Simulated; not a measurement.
# W6C4Al2, BLYP: a self-consistent calculation at fixed positions

Program: an electronic-structure code (development build), plane waves with its own PAW datasets. The cell is a known structure type with other elements put in, at an estimated volume. It was generated, and needn't be a real material.

## Input

Lengths are in Å, energies in eV and positions fractional. Keys for the starting density, mixing and convergence are left out.

```yaml
crystal:
  lattice:
    - [1.56456036, 2.70989812, 0.0]
    - [-1.56456036, 2.70989812, 0.0]
    - [0.0, 0.0, 19.07826935]
  atoms:
    - { symbol: W, position: [0.0, 0.0, 0.0] }
    - { symbol: W, position: [0.0, 0.0, 0.5] }
    - { symbol: C, position: [0.3333, 0.3334, 0.5701] }
    - { symbol: C, position: [0.6666, 0.6667, 0.0701] }
    - { symbol: C, position: [0.3333, 0.3334, 0.9299] }
    - { symbol: C, position: [0.6667, 0.6667, 0.4299] }
    - { symbol: W, position: [0.3333, 0.3334, 0.129] }
    - { symbol: W, position: [0.6666, 0.6667, 0.629] }
    - { symbol: W, position: [0.3333, 0.3334, 0.371] }
    - { symbol: W, position: [0.6667, 0.6667, 0.871] }
    - { symbol: Al, position: [0.0, 0.0, 0.25] }
    - { symbol: Al, position: [0.0, 0.0, 0.75] }
kpoints:
  mp_grid: { grid: [7, 7, 1], shift: [0.0, 0.0, 0.0] }
magnetization:
  spin_polarized: false
scf:
  occupations: { method: fermi_dirac, width: 0.0141 }
  lower_state_search: "off"
hamiltonian:
  pseudopotentials: { kind: paw }
  xc: blyp
basis:
  ecutwfc: 420
```

## Result

- Free energy: -64539.3230 eV per cell, -5378.2769 eV per atom (its zero depends on the PAW datasets)
- Energy extrapolated to zero smearing: -64539.3208 eV per cell
- Valence electrons: 106
- k-points at the start of the run: 16
- Spin: not polarised

Electrons near each atom are the smooth valence density's integral over a sphere (radii in Å: W 1.40, C 1.06, Al 1.40). The spheres may overlap, only waves up to 11 Å⁻¹ are summed, and the values aren't ionic charges.

| Atom | Electrons |
|---|---|
| W 1 | 12.66 |
| W 2 | 12.66 |
| C 3 | 4.16 |
| C 4 | 4.16 |
| C 5 | 4.16 |
| C 6 | 4.16 |
| W 7 | 12.64 |
| W 8 | 12.64 |
| W 9 | 12.64 |
| W 10 | 12.64 |
| Al 11 | 2.06 |
| Al 12 | 2.06 |

Long-wave Fourier components of the smooth valence density, as its integral over the cell times exp(-iG·r), in electrons:

| h k l | d, Å | Re | Im |
|---|---|---|---|
| 0 0 2 | 9.539 | 27.9 | 0.00 |
| 0 0 4 | 4.770 | -20.4 | 0.00 |
| 0 0 6 | 3.180 | 10.1 | 0.00 |
| 1 0 0 | 2.710 | -3.71 | 0.00 |
| 1 1 0 | 2.710 | -3.71 | 0.00 |
| 0 1 0 | 2.710 | -3.71 | 0.01 |
| 1 0 1 | 2.683 | -13.0 | 0.00 |
| 1 0 -1 | 2.683 | 13.0 | 0.00 |
| 1 1 1 | 2.683 | 13.0 | 0.00 |
| 1 1 -1 | 2.683 | -13.0 | 0.00 |
| 0 1 1 | 2.683 | -13.0 | 0.00 |
| 0 1 -1 | 2.683 | 13.0 | 0.00 |
| 1 0 2 | 2.607 | 9.76 | 0.00 |
| 1 0 -2 | 2.607 | 9.76 | 0.00 |

This state isn't known to be the ground state.
